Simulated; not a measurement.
# P2, PBE: a self-consistent calculation at fixed positions

Program: an electronic-structure code (development build), plane waves with its own PAW datasets. The system is an isolated atom, molecule or cluster in a periodic box.

## Input

Lengths are in Å, energies in eV and positions fractional. Keys for the starting density, mixing and convergence are left out.

```yaml
crystal:
  lattice:
    - [9.48358, 0.0, 0.0]
    - [0.0, 7.728973, 0.0]
    - [0.0, 0.0, 8.240998]
  atoms:
    - { symbol: P, position: [0.162721, 0.650156, 0.829111] }
    - { symbol: P, position: [0.971182, 0.506432, 0.997417] }
kpoints:
  mp_grid: { grid: [1, 1, 1], shift: [0.0, 0.0, 0.0] }
magnetization:
  spin_polarized: false
scf:
  occupations: { method: fermi_dirac }
  lower_state_search: "off"
hamiltonian:
  pseudopotentials: { kind: paw }
  xc: pbe
basis:
  ecutwfc: 420
```

## Result

- Free energy: -1506.6741 eV per cell, -753.3370 eV per atom (its zero depends on the PAW datasets)
- Energy extrapolated to zero smearing: -1506.6718 eV per cell
- Valence electrons: 10
- k-points at the start of the run: 1
- Spin: not polarised

Electrons near each atom are the smooth valence density's integral over a sphere (radii in Å: P 1.39). The spheres may overlap, only waves up to 11 Å⁻¹ are summed, and the values aren't ionic charges.

| Atom | Electrons |
|---|---|
| P 1 | 3.79 |
| P 2 | 3.79 |

Long-wave Fourier components of the smooth valence density, as its integral over the cell times exp(-iG·r), in electrons:

| h k l | d, Å | Re | Im |
|---|---|---|---|
| 1 0 0 | 9.484 | 6.77 | -3.03 |
| 0 0 1 | 8.241 | 6.38 | 3.87 |
| 0 1 0 | 7.729 | -6.71 | 3.60 |
| 1 0 1 | 6.221 | 7.60 | 0.95 |
| 1 0 -1 | 6.221 | 1.96 | -2.83 |
| 1 1 0 | 5.991 | -2.36 | 3.06 |
| 1 -1 0 | 5.991 | -7.43 | -0.53 |
| 0 1 1 | 5.638 | -7.23 | -0.38 |
| 0 1 -1 | 5.638 | -2.11 | 3.58 |
| 1 1 1 | 4.846 | -5.28 | 2.03 |
| 1 1 -1 | 4.846 | -0.02 | 0.18 |
| 1 -1 1 | 4.846 | -4.94 | -3.50 |
| 1 -1 -1 | 4.846 | -4.54 | 2.33 |
| 2 0 0 | 4.742 | 1.61 | -1.80 |

This state isn't known to be the ground state.
